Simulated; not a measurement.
# WRe, r2SCAN: a self-consistent calculation at fixed positions

Program: an electronic-structure code (development build), plane waves with its own PAW datasets. The cell is a crystal's, with a point defect. It was generated, and needn't be a real material.

## Input

Lengths are in Å, energies in eV and positions fractional. Keys for the starting density, mixing and convergence are left out.

```yaml
crystal:
  lattice:
    - [-0.019383, 3.213673, 2.70303]
    - [1.773281, -1.676696, 1.424449]
    - [1.522553, 1.54164, -1.284234]
  atoms:
    - { symbol: W, position: [0.989946, 0.027917, 0.022955] }
    - { symbol: Re, position: [0.494623, 0.487308, 0.55272] }
kpoints:
  mp_grid: { grid: [4, 7, 7], shift: [0.5, 0.5, 0.5] }
magnetization:
  spin_polarized: false
scf:
  occupations: { method: gaussian, width: 0.1296 }
  lower_state_search: "off"
hamiltonian:
  pseudopotentials: { kind: paw }
  xc: r2scan
basis:
  ecutwfc: 500
```

## Result

- Free energy: -21276.8943 eV per cell, -10638.4472 eV per atom (its zero depends on the PAW datasets)
- Energy extrapolated to zero smearing: -21276.8866 eV per cell
- Valence electrons: 29
- k-points at the start of the run: 98
- Spin: not polarised

Electrons near each atom are the smooth valence density's integral over a sphere (radii in Å: W 1.40, Re 1.40). The spheres may overlap, only waves up to 11 Å⁻¹ are summed, and the values aren't ionic charges.

| Atom | Electrons |
|---|---|
| W 1 | 13.06 |
| Re 2 | 14.23 |

Long-wave Fourier components of the smooth valence density, as its integral over the cell times exp(-iG·r), in electrons:

| h k l | d, Å | Re | Im |
|---|---|---|---|
| 1 0 0 | 4.137 | -0.96 | 0.26 |
| 0 1 0 | 2.728 | -0.93 | -1.77 |
| 0 0 1 | 2.430 | -0.53 | 1.27 |
| 1 -1 0 | 2.394 | 11.5 | 1.01 |
| 1 0 1 | 2.203 | 9.82 | -1.96 |
| 1 1 0 | 2.176 | 9.77 | 0.08 |
| 2 0 0 | 2.069 | 8.88 | 0.85 |
| 0 1 -1 | 2.061 | 8.44 | 1.78 |
| 1 0 -1 | 2.002 | 7.94 | 2.39 |
| 1 -1 1 | 1.986 | -0.36 | 2.02 |
| 2 -1 0 | 1.737 | -0.63 | 0.88 |
| 1 1 -1 | 1.731 | -0.23 | -1.28 |
| 2 0 1 | 1.668 | -0.40 | 0.74 |
| 0 1 1 | 1.639 | 5.07 | -1.47 |

This state isn't known to be the ground state.
